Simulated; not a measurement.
# As2Rh2Zr2, a composed functional: a self-consistent calculation at fixed positions

Program: an electronic-structure code (development build), plane waves with its own PAW datasets. The cell is a known structure type with other elements put in, then strained and with its atoms displaced. It was generated, and needn't be a real material.

## Input

Lengths are in Å, energies in eV and positions fractional. Keys for the starting density, mixing and convergence are left out.

```yaml
crystal:
  lattice:
    - [0.003979, 3.935351, -0.011514]
    - [3.767411, 0.003979, 0.070491]
    - [1.759848, 1.990221, -6.983012]
  atoms:
    - { symbol: As, position: [0.000571, 0.999318, 0.998986] }
    - { symbol: As, position: [0.740788, 0.236647, 0.512775] }
    - { symbol: Rh, position: [0.144229, 0.160394, 0.680876] }
    - { symbol: Rh, position: [0.916266, 0.403464, 0.176206] }
    - { symbol: Zr, position: [0.590701, 0.588059, 0.830976] }
    - { symbol: Zr, position: [0.342422, 0.844732, 0.333455] }
kpoints:
  mp_grid: { grid: [5, 5, 3], shift: [0.5, 0.5, 0.5] }
magnetization:
  spin_polarized: false
scf:
  occupations: { method: fermi_dirac }
  lower_state_search: "off"
hamiltonian:
  pseudopotentials: { kind: paw }
  xc: { exchange: { pbe: 0.6, b88: 0.4 }, correlation: vwn5 }
basis:
  ecutwfc: 420
```

## Result

- Free energy: -31188.6924 eV per cell, -5198.1154 eV per atom (its zero depends on the PAW datasets)
- Energy extrapolated to zero smearing: -31188.6284 eV per cell
- Valence electrons: 88
- k-points at the start of the run: 38
- Spin: not polarised

Electrons near each atom are the smooth valence density's integral over a sphere (radii in Å: As 1.40, Rh 1.40, Zr 1.40). The spheres may overlap, only waves up to 11 Å⁻¹ are summed, and the values aren't ionic charges.

| Atom | Electrons |
|---|---|
| As 1 | 15.01 |
| As 2 | 14.82 |
| Rh 3 | 16.94 |
| Rh 4 | 16.87 |
| Zr 5 | 9.99 |
| Zr 6 | 9.94 |

Long-wave Fourier components of the smooth valence density, as the integral over the cell of the density times exp(-iG·r), in electrons:

| h k l | d, Å | Re | Im |
|---|---|---|---|
| 0 0 1 | 7.009 | 0.32 | 1.47 |
| 1 0 1 | 3.795 | 17.7 | -3.98 |
| 1 0 0 | 3.783 | 19.2 | 5.63 |
| 0 1 0 | 3.671 | 6.58 | -19.0 |
| 0 1 1 | 3.604 | 3.89 | 17.7 |
| 0 0 2 | 3.504 | -0.27 | -8.70 |
| 1 0 2 | 3.019 | 4.85 | -6.45 |
| 1 0 -1 | 3.001 | 6.54 | 3.69 |
| 0 1 -1 | 2.986 | -6.26 | 4.14 |
| 0 1 2 | 2.881 | -6.43 | -2.90 |
| 1 1 1 | 2.724 | 0.03 | 0.50 |
| 1 -1 0 | 2.718 | 0.01 | 1.81 |
| 1 -1 1 | 2.560 | 14.6 | 23.9 |
| 1 1 0 | 2.558 | 14.9 | -24.6 |

This state isn't known to be the ground state.
